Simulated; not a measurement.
# Rb2NaCrF6, PBE +U: a self-consistent calculation at fixed positions

Program: an electronic-structure code (development build), plane waves with its own PAW datasets. The cell is strained, with displaced atoms. It was generated, and needn't be a real material.

## Input

Lengths are in Å, energies in eV and positions fractional. Keys for the starting density, mixing and convergence are left out.

```yaml
crystal:
  lattice:
    - [0.026539, 4.323311, 4.334051]
    - [4.302051, 0.012552, 4.348039]
    - [4.241399, 4.276646, 0.073204]
  atoms:
    - { symbol: Rb, position: [0.198932, 0.327189, 0.239803] }
    - { symbol: Rb, position: [0.701961, 0.775252, 0.709105] }
    - { symbol: Na, position: [0.457222, 0.541368, 0.506329] }
    - { symbol: Cr, position: [0.011544, 0.940537, 0.002344], spin: -0.54 }
    - { symbol: F, position: [0.786974, 0.22222, 0.213114] }
    - { symbol: F, position: [0.252464, 0.710841, 0.252409] }
    - { symbol: F, position: [0.280497, 0.741075, 0.770584] }
    - { symbol: F, position: [0.748374, 0.234777, 0.786496] }
    - { symbol: F, position: [0.22856, 0.18441, 0.811409] }
    - { symbol: F, position: [0.735184, 0.784785, 0.277393] }
kpoints:
  mp_grid: { grid: [4, 4, 4], shift: [0.0, 0.0, 0.5] }
magnetization:
  spin_polarized: true
scf:
  occupations: { method: fermi_dirac }
  lower_state_search: "off"
hamiltonian:
  pseudopotentials: { kind: paw }
  xc: pbe
  hubbard:
    projectors: atomic
    sites: [{ species: Cr, l: d, u: 7.31, j: 0.63 }]
basis:
  ecutwfc: 420
```

## Result

- Free energy: -16254.2744 eV per cell, -1625.4274 eV per atom (its zero depends on the PAW datasets)
- Valence electrons: 83
- Spin: collinear
- Total spin moment of the cell: about -3.0 μB

Electrons near each atom are the smooth valence density's integral over a sphere (radii in Å: Rb 1.40, Na 1.40, Cr 1.40, F 0.96). The spheres may overlap, only waves up to 11 Å⁻¹ are summed, and the values aren't ionic charges. The spin moments are the program's own, from other spheres that don't overlap.

| Atom | Electrons | Spin moment, μB |
|---|---|---|
| Rb 1 | 7.50 | 0.00 |
| Rb 2 | 7.52 | 0.00 |
| Na 3 | 8.64 | 0.00 |
| Cr 4 | 13.57 | -2.41 |
| F 5 | 6.67 | 0.03 |
| F 6 | 6.72 | 0.02 |
| F 7 | 6.78 | 0.00 |
| F 8 | 6.68 | 0.03 |
| F 9 | 6.70 | 0.02 |
| F 10 | 6.75 | 0.01 |

Eigenvalues of the Hubbard occupation matrices (spin up; spin down):

- Cr 4 3d: 0.09 0.11 0.13 0.30 0.33; 0.38 0.41 0.98 0.98 0.99

Long-wave Fourier components of the smooth valence density, as the integral over the cell of the density times exp(-iG·r), in electrons:

| h k l | d, Å | Re | Im |
|---|---|---|---|
| 1 1 1 | 4.991 | 14.5 | 3.58 |
| 0 1 0 | 4.972 | 5.02 | 7.02 |
| 1 0 0 | 4.950 | 4.41 | -2.80 |
| 0 0 1 | 4.879 | 7.52 | -0.53 |
| 1 1 0 | 4.303 | 19.6 | 1.80 |
| 1 0 1 | 4.293 | 19.8 | -7.13 |
| 0 1 1 | 4.258 | 18.5 | -0.25 |
| 2 1 1 | 3.061 | 11.8 | 3.51 |
| 1 2 1 | 3.058 | 11.8 | 3.70 |
| 1 -1 0 | 3.036 | 10.0 | 10.0 |
| 0 1 -1 | 3.018 | 13.4 | -8.12 |
| 1 1 2 | 3.011 | 12.5 | 1.43 |
| 1 0 -1 | 2.996 | 14.0 | 2.68 |
| 2 2 1 | 2.615 | -2.56 | 3.80 |

This state isn't known to be the ground state.
